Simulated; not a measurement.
# F6VHf, r2SCAN: a self-consistent calculation at fixed positions

Program: an electronic-structure code (development build), plane waves with its own PAW datasets. The cell matches entry 1532184 of the Crystallography Open Database, at 1.045 times its volume per atom.

## Input

Lengths are in Å, energies in eV and positions fractional. Keys for the starting density, mixing and convergence are left out.

```yaml
crystal:
  lattice:
    - [0.0, 4.080773, 4.080773]
    - [4.080773, 0.0, 4.080773]
    - [4.080773, 4.080773, 0.0]
  atoms:
    - { symbol: F, position: [0.24491, 0.24491, 0.75509] }
    - { symbol: F, position: [0.75509, 0.75509, 0.24491] }
    - { symbol: F, position: [0.75509, 0.24491, 0.24491] }
    - { symbol: F, position: [0.24491, 0.75509, 0.75509] }
    - { symbol: F, position: [0.24491, 0.75509, 0.24491] }
    - { symbol: F, position: [0.75509, 0.24491, 0.75509] }
    - { symbol: V, position: [0.5, 0.5, 0.5] }
    - { symbol: Hf, position: [0.0, 0.0, 0.0] }
kpoints:
  mp_grid: { grid: [4, 4, 4], shift: [0.0, 0.0, 0.0] }
magnetization:
  spin_polarized: false
scf:
  occupations: { method: methfessel_paxton, width: 0.1079 }
  lower_state_search: "off"
hamiltonian:
  pseudopotentials: { kind: paw }
  xc: r2scan
basis:
  ecutwfc: 500
```

## Result

- Free energy: -23517.8610 eV per cell, -2939.7326 eV per atom (its zero depends on the PAW datasets)
- Energy extrapolated to zero smearing: -23517.8561 eV per cell
- Valence electrons: 81
- k-points at the start of the run: 8
- Spin: not polarised

Electrons near each atom are the smooth valence density's integral over a sphere (radii in Å: F 0.96, V 1.40, Hf 1.40). The spheres may overlap, only waves up to 11 Å⁻¹ are summed, and the values aren't ionic charges.

| Atom | Electrons |
|---|---|
| F 1 | 6.78 |
| F 2 | 6.78 |
| F 3 | 6.78 |
| F 4 | 6.78 |
| F 5 | 6.78 |
| F 6 | 6.78 |
| V 7 | 12.08 |
| Hf 8 | 24.48 |

Long-wave Fourier components of the smooth valence density, as its integral over the cell times exp(-iG·r), in electrons:

| h k l | d, Å | Re | Im |
|---|---|---|---|
| 0 0 1 | 4.712 | 12.1 | 0.00 |
| 0 1 0 | 4.712 | 12.1 | 0.00 |
| 1 0 0 | 4.712 | 12.1 | 0.00 |
| 1 1 1 | 4.712 | 12.1 | 0.00 |
| 0 1 1 | 4.081 | 42.3 | 0.00 |
| 1 0 1 | 4.081 | 42.3 | 0.00 |
| 1 1 0 | 4.081 | 42.3 | 0.00 |
| 0 1 -1 | 2.885 | 14.2 | 0.00 |
| 1 0 -1 | 2.885 | 14.2 | 0.00 |
| 1 1 2 | 2.885 | 14.2 | 0.00 |
| 1 2 1 | 2.885 | 14.2 | 0.00 |
| 1 -1 0 | 2.885 | 14.2 | 0.00 |
| 2 1 1 | 2.885 | 14.2 | 0.00 |
| 0 1 2 | 2.461 | 7.55 | 0.00 |

This state isn't known to be the ground state.
